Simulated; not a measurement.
# NdBi2O4Cl, BLYP: a self-consistent calculation at fixed positions

Program: an electronic-structure code (development build), plane waves with its own PAW datasets. The cell is a slab in vacuum. It was generated, and needn't be a real material.

## Input

Lengths are in Å, energies in eV and positions fractional. Keys for the starting density, mixing and convergence are left out.

```yaml
crystal:
  lattice:
    - [8.892685, 0.0, 0.0]
    - [0.046924, -3.726582, 0.0]
    - [0.0, 0.0, 14.880369]
  atoms:
    - { symbol: Nd, position: [0.008396, 0.035408, 0.194413] }
    - { symbol: Bi, position: [0.711644, 0.521871, 0.064033] }
    - { symbol: Bi, position: [0.291601, 0.525543, 0.062059] }
    - { symbol: O, position: [0.846479, 0.99747, 0.064452] }
    - { symbol: O, position: [0.850964, 0.531594, 0.189701] }
    - { symbol: O, position: [0.163726, 0.020888, 0.060841] }
    - { symbol: O, position: [0.17181, 0.515786, 0.184803] }
    - { symbol: Cl, position: [0.49477, 0.0043, 0.194642] }
kpoints:
  mp_grid: { grid: [2, 5, 1], shift: [0.0, 0.5, 0.0] }
magnetization:
  spin_polarized: false
scf:
  occupations: { method: fermi_dirac }
  lower_state_search: "off"
hamiltonian:
  pseudopotentials: { kind: paw }
  xc: blyp
basis:
  ecutwfc: 420
```

## Result

- Free energy: -35564.9774 eV per cell, -4445.6222 eV per atom (its zero depends on the PAW datasets)
- Energy extrapolated to zero smearing: -35564.6951 eV per cell
- Valence electrons: 75
- k-points at the start of the run: 6
- Spin: not polarised

Electrons near each atom are the smooth valence density's integral over a sphere (radii in Å: Nd 1.40, Bi 1.40, O 0.95, Cl 1.28). The spheres may overlap, only waves up to 11 Å⁻¹ are summed, and the values aren't ionic charges.

| Atom | Electrons |
|---|---|
| Nd 1 | 11.55 |
| Bi 2 | 12.69 |
| Bi 3 | 12.78 |
| O 4 | 5.62 |
| O 5 | 5.62 |
| O 6 | 5.65 |
| O 7 | 5.66 |
| Cl 8 | 6.11 |

Long-wave Fourier components of the smooth valence density, as its integral over the cell times exp(-iG·r), in electrons:

| h k l | d, Å | Re | Im |
|---|---|---|---|
| 0 0 1 | 14.880 | 49.2 | -45.9 |
| 1 0 0 | 8.892 | 11.7 | -1.45 |
| 1 0 1 | 7.633 | 3.39 | -11.6 |
| 1 0 -1 | 7.633 | 5.25 | 9.88 |
| 0 0 2 | 7.440 | 4.26 | -47.0 |
| 1 0 2 | 5.706 | -8.50 | -7.42 |
| 1 0 -2 | 5.706 | -6.97 | 7.82 |
| 0 0 3 | 4.960 | -11.1 | -19.1 |
| 2 0 0 | 4.446 | -13.1 | 0.71 |
| 1 0 3 | 4.332 | -8.54 | 4.24 |
| 1 0 -3 | 4.332 | -8.98 | -3.38 |
| 2 0 1 | 4.260 | -17.2 | 0.17 |
| 2 0 -1 | 4.260 | -17.9 | 0.80 |
| 2 0 2 | 3.817 | -21.2 | 9.79 |

This state isn't known to be the ground state.
